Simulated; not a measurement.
# Ni5Eu, r2SCAN: a self-consistent calculation at fixed positions

Program: an electronic-structure code (development build), plane waves with its own PAW datasets. The cell is disordered. It was generated, and needn't be a real material.

## Input

Lengths are in Å, energies in eV and positions fractional. Keys for the starting density, mixing and convergence are left out.

```yaml
crystal:
  lattice:
    - [4.467183, 0.660148, -0.452309]
    - [0.797835, 4.644513, -0.549404]
    - [1.549961, 0.092661, 4.432113]
  atoms:
    - { symbol: Ni, position: [0.473309, 0.168544, 0.639477] }
    - { symbol: Ni, position: [0.572464, 0.663574, 0.509689] }
    - { symbol: Ni, position: [0.169587, 0.767139, 0.943714] }
    - { symbol: Eu, position: [0.829111, 0.376561, 0.944952] }
    - { symbol: Ni, position: [0.225777, 0.44648, 0.308347] }
    - { symbol: Ni, position: [0.015156, 0.058017, 0.394138] }
kpoints:
  mp_grid: { grid: [4, 4, 4], shift: [0.5, 0.5, 0.0] }
magnetization:
  spin_polarized: false
scf:
  occupations: { method: fermi_dirac, width: 0.0799 }
  lower_state_search: standard
hamiltonian:
  pseudopotentials: { kind: paw }
  xc: r2scan
basis:
  ecutwfc: 500
```

## Result

- Free energy: -37997.1108 eV per cell, -6332.8518 eV per atom (its zero depends on the PAW datasets)
- Energy extrapolated to zero smearing: -37997.0123 eV per cell
- Valence electrons: 107
- k-points at the start of the run: 32
- Spin: not polarised

Electrons near each atom are the smooth valence density's integral over a sphere (radii in Å: Ni 1.38, Eu 1.40). The spheres may overlap, only waves up to 11 Å⁻¹ are summed, and the values aren't ionic charges.

| Atom | Electrons |
|---|---|
| Ni 1 | 17.68 |
| Ni 2 | 17.66 |
| Ni 3 | 17.66 |
| Eu 4 | 14.88 |
| Ni 5 | 17.74 |
| Ni 6 | 17.67 |

Long-wave Fourier components of the smooth valence density, as its integral over the cell times exp(-iG·r), in electrons:

| h k l | d, Å | Re | Im |
|---|---|---|---|
| 0 0 1 | 4.534 | -17.1 | -1.63 |
| 0 1 0 | 4.464 | -7.94 | -4.29 |
| 1 0 0 | 4.154 | 1.88 | -15.3 |
| 1 1 0 | 3.733 | 15.2 | -1.85 |
| 1 0 1 | 3.554 | 9.97 | -20.3 |
| 0 1 -1 | 3.388 | -7.27 | 0.66 |
| 1 1 1 | 3.091 | 12.9 | 0.62 |
| 0 1 1 | 3.008 | -8.92 | 14.8 |
| 1 0 -1 | 2.732 | 28.8 | 14.5 |
| 1 1 -1 | 2.710 | 9.25 | 6.41 |
| 1 -1 0 | 2.631 | 2.50 | 1.05 |
| 1 -1 1 | 2.549 | -9.48 | -33.4 |
| 1 2 0 | 2.319 | 20.6 | 16.0 |
| 0 0 2 | 2.267 | 17.7 | 18.1 |

This state isn't known to be the ground state.
